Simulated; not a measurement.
# Er6P3, a composed functional: a self-consistent calculation at fixed positions

Program: an electronic-structure code (development build), plane waves with its own PAW datasets. The cell is a known structure type with other elements put in, at an estimated volume. It was generated, and needn't be a real material.

## Input

Lengths are in Å, energies in eV and positions fractional. Keys for the starting density, mixing and convergence are left out.

```yaml
crystal:
  lattice:
    - [0.0, 3.379647, 0.0]
    - [2.883799, -1.689823, 6.220726]
    - [6.053613, 0.0, -6.220726]
  atoms:
    - { symbol: Er, position: [0.9944, 0.9888, 0.6913] }
    - { symbol: Er, position: [0.0056, 0.0112, 0.3087] }
    - { symbol: P, position: [0.6396, 0.2792, 0.2903] }
    - { symbol: P, position: [0.3604, 0.7208, 0.7097] }
    - { symbol: Er, position: [0.2972, 0.5944, 0.3765] }
    - { symbol: Er, position: [0.7028, 0.4056, 0.6235] }
    - { symbol: P, position: [0.0, 0.0, 0.0] }
    - { symbol: Er, position: [0.6483, 0.2966, 0.0115] }
    - { symbol: Er, position: [0.3517, 0.7034, 0.9885] }
kpoints:
  mp_grid: { grid: [6, 3, 3], shift: [0.0, 0.0, 0.0] }
magnetization:
  spin_polarized: false
scf:
  occupations: { method: fermi_dirac, width: 0.0916 }
  lower_state_search: "off"
hamiltonian:
  pseudopotentials: { kind: paw }
  xc:
    exchange: { pbe: { weight: 1.0, kappa: 1.008, mu: 0.2321 } }
    correlation: lyp
basis:
  ecutwfc: 420
```

## Result

- Free energy: -74868.0531 eV per cell, -8318.6726 eV per atom (its zero depends on the PAW datasets)
- Energy extrapolated to zero smearing: -74866.8854 eV per cell
- Valence electrons: 147
- k-points at the start of the run: 28
- Spin: not polarised

Electrons near each atom are the smooth valence density's integral over a sphere (radii in Å: Er 1.40, P 1.39). The spheres may overlap, only waves up to 11 Å⁻¹ are summed, and the values aren't ionic charges.

| Atom | Electrons |
|---|---|
| Er 1 | 20.33 |
| Er 2 | 20.33 |
| P 3 | 5.07 |
| P 4 | 5.07 |
| Er 5 | 20.24 |
| Er 6 | 20.24 |
| P 7 | 4.93 |
| Er 8 | 20.36 |
| Er 9 | 20.36 |

Long-wave Fourier components of the smooth valence density, as its integral over the cell times exp(-iG·r), in electrons:

| h k l | d, Å | Re | Im |
|---|---|---|---|
| 0 0 1 | 8.108 | -0.95 | 0.00 |
| 0 1 0 | 6.405 | -2.14 | 0.00 |
| 0 1 -1 | 6.221 | 0.03 | 0.00 |
| 0 1 1 | 4.330 | 4.44 | 0.00 |
| 0 1 -2 | 4.162 | -12.5 | 0.00 |
| 0 0 2 | 4.054 | 6.90 | 0.00 |
| 0 2 -1 | 3.425 | -20.8 | 0.00 |
| 1 0 0 | 3.268 | 2.76 | 0.00 |
| 1 -1 0 | 3.268 | 2.75 | 0.00 |
| 0 2 0 | 3.203 | 14.2 | 0.00 |
| 1 0 -1 | 3.131 | -3.45 | 0.00 |
| 1 -1 1 | 3.131 | -3.45 | 0.00 |
| 0 2 -2 | 3.110 | -73.0 | 0.00 |
| 0 1 2 | 2.979 | -44.4 | 0.00 |

This state isn't known to be the ground state.
